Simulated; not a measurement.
# Ge8Li8Si, PBE: a self-consistent calculation at fixed positions

Program: an electronic-structure code (development build), plane waves with its own PAW datasets. The cell is a crystal's, with a point defect. It was generated, and needn't be a real material.

## Input

Lengths are in Å, energies in eV and positions fractional. Keys for the starting density, mixing and convergence are left out.

```yaml
crystal:
  lattice:
    - [-0.000573, 0.011906, 5.8668]
    - [4.975624, -4.983655, 2.922867]
    - [4.968139, 4.975597, -2.923834]
  atoms:
    - { symbol: Ge, position: [0.547031, 0.158752, 0.034921] }
    - { symbol: Ge, position: [0.210025, 0.437127, 0.145862] }
    - { symbol: Ge, position: [0.161789, 0.34486, 0.429252] }
    - { symbol: Ge, position: [0.023637, 0.041406, 0.352267] }
    - { symbol: Ge, position: [0.419804, 0.85489, 0.951377] }
    - { symbol: Ge, position: [0.798459, 0.552846, 0.835005] }
    - { symbol: Ge, position: [0.831615, 0.665773, 0.55599] }
    - { symbol: Ge, position: [0.992874, 0.949733, 0.640045] }
    - { symbol: Li, position: [0.929711, 0.197243, 0.939144] }
    - { symbol: Li, position: [0.641088, 0.556221, 0.168582] }
    - { symbol: Li, position: [0.705677, 0.294096, 0.563083] }
    - { symbol: Li, position: [0.514086, 0.963338, 0.312273] }
    - { symbol: Li, position: [0.08117, 0.795491, 0.032044] }
    - { symbol: Li, position: [0.336565, 0.475989, 0.814194] }
    - { symbol: Li, position: [0.298336, 0.702475, 0.451374] }
    - { symbol: Li, position: [0.522457, 0.002844, 0.708267] }
    - { symbol: Si, position: [0.202895, 0.201971, 0.810299] }
kpoints:
  mp_grid: { grid: [4, 3, 3], shift: [0.5, 0.0, 0.5] }
magnetization:
  spin_polarized: false
scf:
  occupations: { method: fermi_dirac }
  lower_state_search: "off"
hamiltonian:
  pseudopotentials: { kind: paw }
  xc: pbe
basis:
  ecutwfc: 420
```

## Result

- Free energy: -36633.6264 eV per cell, -2154.9192 eV per atom (its zero depends on the PAW datasets)
- Energy extrapolated to zero smearing: -36633.5385 eV per cell
- Valence electrons: 140
- k-points at the start of the run: 18
- Spin: not polarised

Electrons near each atom are the smooth valence density's integral over a sphere (radii in Å: Ge 1.40, Li 1.40, Si 1.40). The spheres may overlap, only waves up to 11 Å⁻¹ are summed, and the values aren't ionic charges.

| Atom | Electrons |
|---|---|
| Ge 1 | 13.32 |
| Ge 2 | 12.97 |
| Ge 3 | 12.85 |
| Ge 4 | 12.88 |
| Ge 5 | 13.00 |
| Ge 6 | 12.93 |
| Ge 7 | 12.91 |
| Ge 8 | 13.05 |
| Li 9 | 2.99 |
| Li 10 | 2.62 |
| Li 11 | 2.73 |
| Li 12 | 2.68 |
| Li 13 | 2.69 |
| Li 14 | 2.74 |
| Li 15 | 2.70 |
| Li 16 | 2.98 |
| Si 17 | 3.85 |

Long-wave Fourier components of the smooth valence density, as its integral over the cell times exp(-iG·r), in electrons:

| h k l | d, Å | Re | Im |
|---|---|---|---|
| 0 1 0 | 7.047 | 2.99 | -2.24 |
| 0 0 1 | 7.035 | 1.50 | 4.37 |
| 1 0 0 | 5.065 | 16.8 | -5.72 |
| 1 0 -1 | 5.053 | -14.7 | -4.63 |
| 1 1 0 | 5.053 | -18.3 | -2.18 |
| 1 1 -1 | 5.048 | -17.3 | 0.93 |
| 0 1 -1 | 4.986 | 16.2 | -4.52 |
| 0 1 1 | 4.972 | -20.6 | -2.74 |
| 1 -1 0 | 3.557 | 11.0 | -2.32 |
| 1 0 1 | 3.554 | -54.3 | -3.59 |
| 1 -1 -1 | 3.550 | -54.8 | 0.75 |
| 1 1 1 | 3.546 | 7.29 | -0.10 |
| 1 2 -1 | 3.544 | 7.43 | 3.82 |
| 1 2 0 | 3.543 | 51.8 | 1.03 |

This state isn't known to be the ground state.
